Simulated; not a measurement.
# YNi, a composed functional: a self-consistent calculation at fixed positions

Program: an electronic-structure code (development build), plane waves with its own PAW datasets. The system is an isolated atom, molecule or cluster in a periodic box.

## Input

Lengths are in Å, energies in eV and positions fractional. Keys for the starting density, mixing and convergence are left out.

```yaml
crystal:
  lattice:
    - [11.010362, 0.0, 0.0]
    - [0.0, 9.06611, 0.0]
    - [0.0, 0.0, 8.500097]
  atoms:
    - { symbol: "Y", position: [0.37366477, 0.549385557, 0.455871871], spin: 1.0 }
    - { symbol: Ni, position: [0.62633523, 0.450614443, 0.544128129], spin: 2.0 }
kpoints:
  mp_grid: { grid: [1, 1, 1], shift: [0.0, 0.0, 0.0] }
magnetization:
  spin_polarized: true
scf:
  occupations: { method: fermi_dirac, width: 0.0914 }
hamiltonian:
  pseudopotentials: { kind: paw }
  xc: { exchange: b88, correlation: pbe }
basis:
  ecutwfc: 420
```

## Result

- Free energy: -9703.8274 eV per cell, -4851.9137 eV per atom (its zero depends on the PAW datasets)
- Energy extrapolated to zero smearing: -9703.7532 eV per cell
- Valence electrons: 29
- k-points at the start of the run: 1
- Spin: collinear
- Total spin moment of the cell: about 0.9 μB

Electrons near each atom are the smooth valence density's integral over a sphere (radii in Å: Y 1.40, Ni 1.38). The spheres may overlap, only waves up to 11 Å⁻¹ are summed, and the values aren't ionic charges. The spin moments are the program's own, from other spheres that don't overlap.

| Atom | Electrons | Spin moment, μB |
|---|---|---|
| Y 1 | 8.66 | -0.10 |
| Ni 2 | 16.97 | 0.95 |

Long-wave Fourier components of the smooth valence density, as its integral over the cell times exp(-iG·r), in electrons:

| h k l | d, Å | Re | Im |
|---|---|---|---|
| 1 0 0 | 11.010 | -19.6 | 5.49 |
| 0 1 0 | 9.066 | -25.9 | -2.40 |
| 0 0 1 | 8.500 | -25.9 | 2.17 |
| 1 1 0 | 6.999 | 23.1 | -3.73 |
| 1 -1 0 | 6.999 | 11.9 | -7.17 |
| 1 0 1 | 6.728 | 12.6 | -7.09 |
| 1 0 -1 | 6.728 | 22.5 | -3.99 |
| 0 1 1 | 6.201 | 25.3 | 0.27 |
| 0 1 -1 | 6.201 | 21.2 | 4.53 |
| 2 0 0 | 5.505 | -0.18 | -8.23 |
| 1 1 1 | 5.403 | -17.8 | 5.71 |
| 1 1 -1 | 5.403 | -23.9 | 1.70 |
| 1 -1 1 | 5.403 | -4.87 | 8.12 |
| 1 -1 -1 | 5.403 | -16.7 | 6.09 |

This state isn't known to be the ground state.
